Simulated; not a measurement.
# CaCN2, r2SCAN: a self-consistent calculation at fixed positions

Program: an electronic-structure code (development build), plane waves with its own PAW datasets. The cell matches entry 1010503 of the Crystallography Open Database, at 1.029 times its volume per atom.

## Input

Lengths are in Å, energies in eV and positions fractional. Keys for the starting density, mixing and convergence are left out.

```yaml
crystal:
  lattice:
    - [5.1587597, 0.0, 0.0]
    - [3.72151512, 3.5725471, 0.0]
    - [3.72151512, 1.497171, 3.24369888]
  atoms:
    - { symbol: Ca, position: [0.0, 0.0, 0.0] }
    - { symbol: C, position: [0.5, 0.5, 0.5] }
    - { symbol: "N", position: [0.37, 0.37, 0.37] }
    - { symbol: "N", position: [0.63, 0.63, 0.63] }
kpoints:
  mp_grid: { grid: [6, 6, 6], shift: [0.5, 0.5, 0.5] }
magnetization:
  spin_polarized: false
scf:
  occupations: { method: fermi_dirac }
  lower_state_search: "off"
hamiltonian:
  pseudopotentials: { kind: paw }
  xc: r2scan
basis:
  ecutwfc: 500
```

## Result

- Free energy: -2836.3131 eV per cell, -709.0783 eV per atom (its zero depends on the PAW datasets)
- Energy extrapolated to zero smearing: -2836.3055 eV per cell
- Valence electrons: 24
- k-points at the start of the run: 28
- Spin: not polarised

Electrons near each atom are the smooth valence density's integral over a sphere (radii in Å: Ca 1.40, C 1.06, N 1.02). The spheres may overlap, only waves up to 11 Å⁻¹ are summed, and the values aren't ionic charges.

| Atom | Electrons |
|---|---|
| Ca 1 | 8.86 |
| C 2 | 3.17 |
| N 3 | 4.57 |
| N 4 | 4.57 |

Long-wave Fourier components of the smooth valence density, as its integral over the cell times exp(-iG·r), in electrons:

| h k l | d, Å | Re | Im |
|---|---|---|---|
| 1 1 1 | 4.655 | 11.1 | 0.00 |
| 0 0 1 | 3.244 | -1.19 | 0.00 |
| 0 1 0 | 3.244 | -1.19 | 0.00 |
| 1 0 0 | 3.244 | -1.19 | 0.00 |
| 1 1 0 | 3.009 | 7.39 | 0.00 |
| 0 1 1 | 3.009 | 7.39 | 0.00 |
| 1 0 1 | 3.009 | 7.39 | 0.00 |
| 1 1 2 | 2.412 | 0.86 | 0.00 |
| 1 2 1 | 2.412 | 0.86 | 0.00 |
| 2 1 1 | 2.412 | 0.86 | 0.00 |
| 2 2 2 | 2.328 | 6.88 | 0.00 |
| 1 2 2 | 2.141 | 5.52 | 0.00 |
| 2 2 1 | 2.141 | 5.52 | 0.00 |
| 2 1 2 | 2.141 | 5.52 | 0.00 |

This state isn't known to be the ground state.
